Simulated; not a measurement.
# Hg2F4, r2SCAN: a self-consistent calculation at fixed positions

Program: an electronic-structure code (development build), plane waves with its own PAW datasets. The cell is a slab in vacuum. It was generated, and needn't be a real material.

## Input

Lengths are in Å, energies in eV and positions fractional. Keys for the starting density, mixing and convergence are left out.

```yaml
crystal:
  lattice:
    - [3.954489, 0.0, 0.0]
    - [1.960483, 3.363551, 0.0]
    - [0.0, 0.0, 17.849156]
  atoms:
    - { symbol: Hg, position: [0.315743, 0.322158, 0.156703] }
    - { symbol: Hg, position: [0.651078, 0.649668, 0.340784] }
    - { symbol: F, position: [0.270144, 0.293355, 0.021941] }
    - { symbol: F, position: [0.621399, 0.63132, 0.196626] }
    - { symbol: F, position: [0.966025, 0.964798, 0.111989] }
    - { symbol: F, position: [0.288892, 0.315343, 0.29152] }
kpoints:
  mp_grid: { grid: [5, 5, 1], shift: [0.0, 0.0, 0.0] }
magnetization:
  spin_polarized: false
scf:
  occupations: { method: methfessel_paxton, width: 0.025 }
  lower_state_search: "off"
hamiltonian:
  pseudopotentials: { kind: paw }
  xc: r2scan
basis:
  ecutwfc: 500
```

## Result

- Free energy: -30887.9196 eV per cell, -5147.9866 eV per atom (its zero depends on the PAW datasets)
- Energy extrapolated to zero smearing: -30887.9191 eV per cell
- Valence electrons: 68
- k-points at the start of the run: 13
- Spin: not polarised

Electrons near each atom are the smooth valence density's integral over a sphere (radii in Å: Hg 1.40, F 0.96). The spheres may overlap, only waves up to 11 Å⁻¹ are summed, and the values aren't ionic charges.

| Atom | Electrons |
|---|---|
| Hg 1 | 18.26 |
| Hg 2 | 18.29 |
| F 3 | 6.42 |
| F 4 | 6.68 |
| F 5 | 6.60 |
| F 6 | 6.64 |

Long-wave Fourier components of the smooth valence density, as its integral over the cell times exp(-iG·r), in electrons:

| h k l | d, Å | Re | Im |
|---|---|---|---|
| 0 0 1 | 17.849 | 13.1 | -51.6 |
| 0 0 2 | 8.925 | -18.6 | -9.65 |
| 0 0 3 | 5.950 | 1.97 | -5.69 |
| 0 0 4 | 4.462 | -17.3 | -5.26 |
| 0 0 5 | 3.570 | -1.69 | 24.8 |
| 1 0 0 | 3.417 | -14.1 | -7.40 |
| 1 1 0 | 3.402 | -17.8 | -0.25 |
| 0 1 0 | 3.364 | -16.1 | -6.42 |
| 1 0 1 | 3.356 | 1.21 | -1.75 |
| 1 0 -1 | 3.356 | 6.52 | -27.6 |
| 1 1 1 | 3.341 | -5.03 | 26.5 |
| 1 1 -1 | 3.341 | -0.11 | 1.15 |
| 0 1 1 | 3.305 | 1.21 | -0.14 |
| 0 1 -1 | 3.305 | 5.05 | -28.2 |

This state isn't known to be the ground state.
